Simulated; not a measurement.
# Sc2O4Cu2, r2SCAN +U: a self-consistent calculation at fixed positions

Program: an electronic-structure code (development build), plane waves with its own PAW datasets. The cell matches entry 1531592 of the Crystallography Open Database, at 1.042 times its volume per atom.

## Input

Lengths are in Å, energies in eV and positions fractional. Keys for the starting density, mixing and convergence are left out.

```yaml
crystal:
  lattice:
    - [3.28070156, 0.0, 0.0]
    - [-1.64035078, 2.84116965, 0.0]
    - [0.0, 0.0, 11.52264696]
  atoms:
    - { symbol: Sc, position: [0.0, 0.0, 0.0] }
    - { symbol: Sc, position: [0.0, 0.0, 0.5] }
    - { symbol: O, position: [0.3333, 0.6667, 0.0894] }
    - { symbol: O, position: [0.6666, 0.3333, 0.5894] }
    - { symbol: O, position: [0.3333, 0.6667, 0.4106] }
    - { symbol: O, position: [0.6667, 0.3334, 0.9106] }
    - { symbol: Cu, position: [0.3333, 0.6667, 0.25] }
    - { symbol: Cu, position: [0.6666, 0.3333, 0.75] }
kpoints:
  mp_grid: { grid: [6, 6, 2], shift: [0.0, 0.0, 0.0] }
magnetization:
  spin_polarized: false
scf:
  occupations: { method: fermi_dirac, width: 0.0103 }
hamiltonian:
  pseudopotentials: { kind: paw }
  xc: r2scan
  hubbard:
    projectors: all-electron-ortho-atomic
    sites: [{ species: Cu, l: d, u: 3.27, j: 0.9 }]
basis:
  ecutwfc: 500
```

## Result

- Free energy: -19827.5301 eV per cell, -2478.4413 eV per atom (its zero depends on the PAW datasets)
- Energy extrapolated to zero smearing: -19827.5301 eV per cell
- Valence electrons: 84
- k-points at the start of the run: 40
- Spin: not polarised

Electrons near each atom are the smooth valence density's integral over a sphere (radii in Å: Sc 1.40, O 0.95, Cu 1.40). The spheres may overlap, only waves up to 11 Å⁻¹ are summed, and the values aren't ionic charges.

| Atom | Electrons |
|---|---|
| Sc 1 | 9.76 |
| Sc 2 | 9.77 |
| O 3 | 5.77 |
| O 4 | 5.77 |
| O 5 | 5.77 |
| O 6 | 5.77 |
| Cu 7 | 18.90 |
| Cu 8 | 18.90 |

Eigenvalues of the Hubbard occupation matrices (for one spin):

- Cu 7 3d: 0.87 0.99 0.99 1.00 1.00
- Cu 8 3d: 0.87 0.99 0.99 1.00 1.00

Long-wave Fourier components of the smooth valence density, as its integral over the cell times exp(-iG·r), in electrons:

| h k l | d, Å | Re | Im |
|---|---|---|---|
| 0 0 2 | 5.761 | -7.13 | 0.00 |
| 0 0 4 | 2.881 | 29.9 | 0.00 |
| 1 0 0 | 2.841 | -11.1 | -0.01 |
| 1 -1 0 | 2.841 | -11.1 | -0.01 |
| 0 1 0 | 2.841 | -11.1 | 0.00 |
| 1 0 1 | 2.759 | -32.1 | -0.01 |
| 1 0 -1 | 2.759 | 32.1 | 0.01 |
| 1 -1 1 | 2.759 | 32.1 | 0.01 |
| 1 -1 -1 | 2.759 | -32.1 | -0.01 |
| 0 1 1 | 2.759 | 32.1 | 0.00 |
| 0 1 -1 | 2.759 | -32.1 | 0.00 |
| 1 0 2 | 2.548 | 20.7 | 0.01 |
| 1 0 -2 | 2.548 | 20.7 | 0.00 |
| 1 -1 2 | 2.548 | 20.7 | 0.00 |

This state isn't known to be the ground state.
